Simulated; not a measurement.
# FeO3Ba, HSE06: a self-consistent calculation at fixed positions

Program: an electronic-structure code (development build), plane waves with its own PAW datasets. The cell is strained, with displaced atoms. It was generated, and needn't be a real material.

## Input

Lengths are in Å, energies in eV and positions fractional. Keys for the starting density, mixing and convergence are left out.

```yaml
crystal:
  lattice:
    - [3.946507, 0.01304, -0.0019]
    - [0.01304, 3.949937, 0.051656]
    - [-0.0019, 0.051656, 3.879904]
  atoms:
    - { symbol: Fe, position: [0.497811, 0.509437, 0.486201], spin: 4.0 }
    - { symbol: O, position: [0.504919, 0.4781, 0.974067] }
    - { symbol: O, position: [0.970395, 0.481124, 0.459175] }
    - { symbol: O, position: [0.47494, 0.009063, 0.562806] }
    - { symbol: Ba, position: [0.962556, 0.017883, 0.976405] }
kpoints:
  mp_grid: { grid: [3, 3, 3], shift: [0, 0, 0] }
magnetization:
  spin_polarized: true
scf:
  occupations: { method: fermi_dirac }
hamiltonian:
  pseudopotentials: { kind: paw }
  xc: hse06
basis:
  ecutwfc: 420
```

## Result

The hybrid ran on the mesh above. Its free energy and density were then corrected to a 5×5×5 mesh, by adding the change that a PBE run showed between the two meshes.

- Free energy: -12136.6888 eV per cell, -2427.3378 eV per atom (its zero depends on the PAW datasets)
- Valence electrons: 44
- k-points at the start of the run: 14
- Spin: collinear
- Total spin moment of the cell: about 4.1 μB

Electrons near each atom are the smooth valence density's integral over a sphere (radii in Å: Fe 1.40, O 0.95, Ba 1.40). The spheres may overlap, only waves up to 11 Å⁻¹ are summed, and the values aren't ionic charges. The spin moments are the program's own, from other spheres that don't overlap.

| Atom | Electrons | Spin moment, μB |
|---|---|---|
| Fe 1 | 16.15 | 3.51 |
| O 2 | 5.71 | 0.04 |
| O 3 | 5.70 | 0.06 |
| O 4 | 5.70 | 0.02 |
| Ba 5 | 7.50 | 0.01 |

Long-wave Fourier components of the smooth valence density, as its integral over the cell times exp(-iG·r), in electrons:

| h k l | d, Å | Re | Im |
|---|---|---|---|
| 0 1 0 | 3.949 | -12.4 | -1.45 |
| 1 0 0 | 3.946 | -12.7 | 1.37 |
| 0 0 1 | 3.879 | -12.0 | 1.18 |
| 0 1 1 | 2.804 | 9.66 | 2.58 |
| 1 1 0 | 2.801 | 9.49 | -1.41 |
| 1 -1 0 | 2.782 | 9.12 | -0.17 |
| 1 0 -1 | 2.768 | 8.65 | 2.83 |
| 1 0 1 | 2.765 | 9.29 | -1.27 |
| 0 1 -1 | 2.731 | 9.10 | -4.12 |
| 1 1 1 | 2.290 | 2.31 | 1.93 |
| 1 -1 -1 | 2.282 | 2.24 | 0.69 |
| 1 1 -1 | 2.252 | 2.65 | 2.83 |
| 1 -1 1 | 2.240 | 2.63 | -0.23 |
| 0 2 0 | 1.974 | 17.7 | 0.00 |

This state isn't known to be the ground state. A hybrid can settle in a wrong state on a partly filled d or f shell, so these values are doubtful.
